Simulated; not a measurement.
# Ir2Ce, PBE: a self-consistent calculation at fixed positions

Program: an electronic-structure code (development build), plane waves with its own PAW datasets. The cell is a known structure type with other elements put in, then strained and with its atoms displaced. It was generated, and needn't be a real material.

## Input

Lengths are in Å, energies in eV and positions fractional. Keys for the starting density, mixing and convergence are left out.

```yaml
crystal:
  lattice:
    - [0.0145, 4.232045, 0.009995]
    - [4.232862, 0.0145, 0.004077]
    - [2.118832, 2.111384, -5.061187]
  atoms:
    - { symbol: Ir, position: [0.724792, 0.234412, 0.502796] }
    - { symbol: Ir, position: [0.257316, 0.747775, 0.500115] }
    - { symbol: Ce, position: [0.979301, 0.026431, 0.975631] }
kpoints:
  mp_grid: { grid: [5, 5, 4], shift: [0.0, 0.5, 0.5] }
magnetization:
  spin_polarized: false
scf:
  occupations: { method: fermi_dirac }
  lower_state_search: "off"
hamiltonian:
  pseudopotentials: { kind: paw }
  xc: pbe
basis:
  ecutwfc: 420
```

## Result

- Free energy: -30444.6099 eV per cell, -10148.2033 eV per atom (its zero depends on the PAW datasets)
- Energy extrapolated to zero smearing: -30444.4694 eV per cell
- Valence electrons: 46
- k-points at the start of the run: 50
- Spin: not polarised

Electrons near each atom are the smooth valence density's integral over a sphere (radii in Å: Ir 1.40, Ce 1.40). The spheres may overlap, only waves up to 11 Å⁻¹ are summed, and the values aren't ionic charges.

| Atom | Electrons |
|---|---|
| Ir 1 | 15.56 |
| Ir 2 | 15.56 |
| Ce 3 | 9.18 |

Long-wave Fourier components of the smooth valence density, as the integral over the cell of the density times exp(-iG·r), in electrons:

| h k l | d, Å | Re | Im |
|---|---|---|---|
| 0 0 1 | 5.068 | -20.0 | 1.55 |
| 1 0 0 | 3.912 | 3.95 | 0.69 |
| 0 1 0 | 3.909 | 7.44 | -1.02 |
| 0 1 1 | 3.903 | 5.67 | -0.11 |
| 1 0 1 | 3.899 | 8.51 | 1.92 |
| 1 1 1 | 3.003 | -14.9 | -1.48 |
| 1 -1 0 | 2.982 | -15.2 | 1.36 |
| 1 0 -1 | 2.647 | 5.48 | 0.02 |
| 0 1 -1 | 2.643 | 2.50 | -1.18 |
| 0 1 2 | 2.638 | 3.94 | 0.53 |
| 1 0 2 | 2.634 | 1.71 | 1.44 |
| 1 1 0 | 2.589 | 20.0 | 1.76 |
| 1 1 2 | 2.578 | 19.8 | 2.44 |
| 1 -1 -1 | 2.573 | 20.0 | 0.69 |

This state isn't known to be the ground state. Spin polarisation was switched off, and a magnetic state may lie much lower.
